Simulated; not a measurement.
# Ba8Br4, r2SCAN: a self-consistent calculation at fixed positions

Program: an electronic-structure code (development build), plane waves with its own PAW datasets. The cell is a slab in vacuum. It was generated, and needn't be a real material.

## Input

Lengths are in Å, energies in eV and positions fractional. Keys for the starting density, mixing and convergence are left out.

```yaml
crystal:
  lattice:
    - [7.252244, 0.0, 0.0]
    - [-0.81789, 12.194079, 0.0]
    - [0.0, 0.0, 22.84352944]
  atoms:
    - { symbol: Ba, position: [0.407111, 0.973246, 0.58355208] }
    - { symbol: Ba, position: [0.400077, 0.485245, 0.57804303] }
    - { symbol: Ba, position: [0.09632, 0.210337, 0.52024192] }
    - { symbol: Ba, position: [0.162012, 0.748089, 0.62708591] }
    - { symbol: Ba, position: [0.815834, 0.236372, 0.3757068] }
    - { symbol: Ba, position: [0.648317, 0.707661, 0.62790338] }
    - { symbol: Ba, position: [0.617533, 0.231659, 0.53840322] }
    - { symbol: Ba, position: [0.425557, 0.779139, 0.47379256] }
    - { symbol: Br, position: [0.356061, 0.074734, 0.37209662] }
    - { symbol: Br, position: [0.914128, 0.576749, 0.48749051] }
    - { symbol: Br, position: [0.394445, 0.457005, 0.38310477] }
    - { symbol: Br, position: [0.933008, 0.948901, 0.49100857] }
kpoints:
  mp_grid: { grid: [3, 2, 1], shift: [0.0, 0.5, 0.0] }
magnetization:
  spin_polarized: false
scf:
  occupations: { method: fermi_dirac }
  lower_state_search: "off"
hamiltonian:
  pseudopotentials: { kind: paw }
  xc: r2scan
efield:
  axis: 3
  dipole_correction: true
  amplitude: -0.231
basis:
  ecutwfc: 500
```

## Result

- Free energy: -58889.5352 eV per cell, -4907.4613 eV per atom (its zero depends on the PAW datasets)
- Energy extrapolated to zero smearing: -58889.2598 eV per cell
- Valence electrons: 108
- k-points at the start of the run: 3
- Spin: not polarised

Electrons near each atom are the smooth valence density's integral over a sphere (radii in Å: Ba 1.40, Br 1.40). The spheres may overlap, only waves up to 11 Å⁻¹ are summed, and the values aren't ionic charges.

| Atom | Electrons |
|---|---|
| Ba 1 | 7.46 |
| Ba 2 | 7.40 |
| Ba 3 | 7.38 |
| Ba 4 | 7.43 |
| Ba 5 | 7.28 |
| Ba 6 | 7.43 |
| Ba 7 | 7.42 |
| Ba 8 | 7.33 |
| Br 9 | 6.01 |
| Br 10 | 6.00 |
| Br 11 | 6.00 |
| Br 12 | 6.02 |

Long-wave Fourier components of the smooth valence density, as its integral over the cell times exp(-iG·r), in electrons:

| h k l | d, Å | Re | Im |
|---|---|---|---|
| 0 0 1 | 22.843 | -90.0 | 8.26 |
| 0 1 0 | 12.194 | 2.98 | 1.13 |
| 0 0 2 | 11.422 | 48.1 | -13.2 |
| 0 1 1 | 10.757 | -20.5 | -1.30 |
| 0 1 -1 | 10.757 | 14.3 | 1.89 |
| 0 1 2 | 8.336 | 24.1 | -1.58 |
| 0 1 -2 | 8.336 | -17.2 | -4.63 |
| 0 0 3 | 7.614 | -7.70 | 14.4 |
| 1 0 0 | 7.236 | -15.0 | -8.34 |
| 1 0 1 | 6.898 | 13.5 | 3.55 |
| 1 0 -1 | 6.898 | 8.54 | 9.38 |
| 0 1 3 | 6.459 | -11.1 | 4.82 |
| 0 1 -3 | 6.459 | 3.39 | 4.35 |
| 1 -1 0 | 6.414 | -3.74 | 0.97 |

This state isn't known to be the ground state.
